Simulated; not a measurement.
# In4Pd2O4, PBE +U: a self-consistent calculation at fixed positions

Program: an electronic-structure code (development build), plane waves with its own PAW datasets. The cell is a known structure type with other elements put in, at an estimated volume. It was generated, and needn't be a real material.

## Input

Lengths are in Å, energies in eV and positions fractional. Keys for the starting density, mixing and convergence are left out.

```yaml
crystal:
  lattice:
    - [4.17749863, 3.2695665, 0.0]
    - [-4.17749863, 3.2695665, 0.0]
    - [2.08874882, 1.63478325, -5.35973329]
  atoms:
    - { symbol: In, position: [0.0369, 0.25, 0.4262] }
    - { symbol: In, position: [0.5369, 0.75, 0.4262] }
    - { symbol: In, position: [0.4631, 0.25, 0.5738] }
    - { symbol: In, position: [0.9631, 0.75, 0.5738] }
    - { symbol: Pd, position: [0.25, 0.75, 0.0] }
    - { symbol: Pd, position: [0.75, 0.25, 0.0] }
    - { symbol: O, position: [0.3577, 0.0, 0.2846] }
    - { symbol: O, position: [0.8577, 0.5, 0.2846] }
    - { symbol: O, position: [0.1423, 0.5, 0.7154] }
    - { symbol: O, position: [0.6423, 0.0, 0.7154] }
kpoints:
  mp_grid: { grid: [4, 4, 4], shift: [0.0, 0.5, 0.5] }
magnetization:
  spin_polarized: true
scf:
  occupations: { method: fermi_dirac, width: 0.0777 }
hamiltonian:
  pseudopotentials: { kind: paw }
  xc: pbe
  hubbard:
    projectors: all-electron-ortho-atomic
    sites:
      - { species: Pd, l: d, u_eff: 2.08 }
      - { species: O, l: p, u_eff: 0.0 }
    v: [{ species: [Pd, O], l: [d, p], v: 1.5, r_cut: 2.683 }]
basis:
  ecutwfc: 420
```

## Result

- Free energy: -38594.7694 eV per cell, -3859.4769 eV per atom (its zero depends on the PAW datasets)
- Energy extrapolated to zero smearing: -38594.7279 eV per cell
- Valence electrons: 112
- k-points at the start of the run: 32 (the crystal's symmetry wasn't imposed)
- Spin: collinear
- Total spin moment of the cell: about 1.3 μB

Electrons near each atom are the smooth valence density's integral over a sphere (radii in Å: In 1.40, Pd 1.40, O 0.95). The spheres may overlap, only waves up to 11 Å⁻¹ are summed, and the values aren't ionic charges. The spin moments are the program's own, from other spheres that don't overlap.

| Atom | Electrons | Spin moment, μB |
|---|---|---|
| In 1 | 11.76 | 0.00 |
| In 2 | 11.76 | 0.00 |
| In 3 | 11.76 | 0.00 |
| In 4 | 11.76 | 0.00 |
| Pd 5 | 17.19 | 0.46 |
| Pd 6 | 17.19 | 0.46 |
| O 7 | 5.66 | 0.07 |
| O 8 | 5.66 | 0.07 |
| O 9 | 5.66 | 0.07 |
| O 10 | 5.66 | 0.07 |

Long-wave Fourier components of the smooth valence density, as its integral over the cell times exp(-iG·r), in electrons:

| h k l | d, Å | Re | Im |
|---|---|---|---|
| 0 0 1 | 5.360 | -11.5 | 0.00 |
| 1 -1 0 | 3.892 | -31.6 | 0.00 |
| 1 -1 1 | 3.892 | -31.6 | 0.00 |
| 1 1 0 | 3.127 | 5.71 | 0.00 |
| 1 1 1 | 3.127 | 5.71 | 0.00 |
| 1 -1 -1 | 2.715 | -24.2 | 0.00 |
| 1 -1 2 | 2.715 | -24.2 | 0.00 |
| 0 0 2 | 2.680 | 22.9 | 0.00 |
| 0 2 0 | 2.575 | -30.5 | 0.00 |
| 2 0 1 | 2.575 | -30.5 | 0.00 |
| 1 1 2 | 2.412 | 48.1 | 0.00 |
| 1 1 -1 | 2.412 | 48.1 | 0.00 |
| 0 2 1 | 2.321 | -0.67 | 0.00 |
| 2 0 0 | 2.321 | -0.68 | 0.00 |

This state isn't known to be the ground state.
